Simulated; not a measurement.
# Se4In3Br4, r2SCAN: a self-consistent calculation at fixed positions

Program: an electronic-structure code (development build), plane waves with its own PAW datasets. The cell is a crystal's, with a point defect. It was generated, and needn't be a real material.

## Input

Lengths are in Å, energies in eV and positions fractional. Keys for the starting density, mixing and convergence are left out.

```yaml
crystal:
  lattice:
    - [7.178113, 0.20007, 0.196012]
    - [0.206249, 7.36319, 0.038282]
    - [3.599123, 0.132172, 7.270538]
  atoms:
    - { symbol: Se, position: [0.781227, 0.132735, 0.43997] }
    - { symbol: Se, position: [0.71831, 0.626695, 0.061085] }
    - { symbol: Se, position: [0.224334, 0.865718, 0.56293] }
    - { symbol: Se, position: [0.273978, 0.37045, 0.943735] }
    - { symbol: In, position: [0.851463, 0.297602, 0.124007] }
    - { symbol: In, position: [0.642743, 0.80174, 0.384916] }
    - { symbol: In, position: [0.358849, 0.202792, 0.617188] }
    - { symbol: Br, position: [0.768462, 0.098212, 0.914299] }
    - { symbol: Br, position: [0.735838, 0.602882, 0.577018] }
    - { symbol: Br, position: [0.235261, 0.894273, 0.082284] }
    - { symbol: Br, position: [0.267343, 0.396949, 0.4119] }
kpoints:
  mp_grid: { grid: [3, 3, 3], shift: [0.5, 0.0, 0.5] }
magnetization:
  spin_polarized: false
scf:
  occupations: { method: cold, width: 0.2222 }
  lower_state_search: "off"
hamiltonian:
  pseudopotentials: { kind: paw }
  xc: r2scan
total_charge: 1
basis:
  ecutwfc: 500
```

## Result

- Free energy: -49925.6935 eV per cell, -4538.6994 eV per atom (its zero depends on the PAW datasets)
- Energy extrapolated to zero smearing: -49925.6996 eV per cell
- Valence electrons: 130
- k-points at the start of the run: 14
- Spin: not polarised

Electrons near each atom are the smooth valence density's integral over a sphere (radii in Å: Se 1.40, In 1.40, Br 1.40). The spheres may overlap, only waves up to 11 Å⁻¹ are summed, and the values aren't ionic charges.

| Atom | Electrons |
|---|---|
| Se 1 | 14.87 |
| Se 2 | 14.67 |
| Se 3 | 14.66 |
| Se 4 | 14.64 |
| In 5 | 11.32 |
| In 6 | 11.35 |
| In 7 | 11.31 |
| Br 8 | 5.98 |
| Br 9 | 6.06 |
| Br 10 | 5.77 |
| Br 11 | 6.02 |

Long-wave Fourier components of the smooth valence density, as its integral over the cell times exp(-iG·r), in electrons:

| h k l | d, Å | Re | Im |
|---|---|---|---|
| 0 1 0 | 7.354 | 3.01 | -10.9 |
| 0 0 1 | 7.169 | -8.81 | -8.34 |
| 1 0 1 | 6.486 | 35.0 | 1.20 |
| 1 0 0 | 6.341 | -7.15 | 8.81 |
| 0 1 1 | 5.155 | -21.7 | -4.41 |
| 0 1 -1 | 5.113 | -32.8 | -9.97 |
| 1 1 1 | 5.001 | -20.0 | -10.1 |
| 1 1 0 | 4.915 | -4.18 | -8.52 |
| 1 -1 1 | 4.739 | 26.3 | 8.40 |
| 1 -1 0 | 4.697 | 8.92 | 4.22 |
| 1 0 2 | 4.030 | -8.81 | -4.27 |
| 1 0 -1 | 3.926 | -18.7 | 8.26 |
| 0 2 0 | 3.677 | -20.7 | 5.24 |
| 1 1 2 | 3.592 | -29.9 | -5.90 |

This state isn't known to be the ground state.
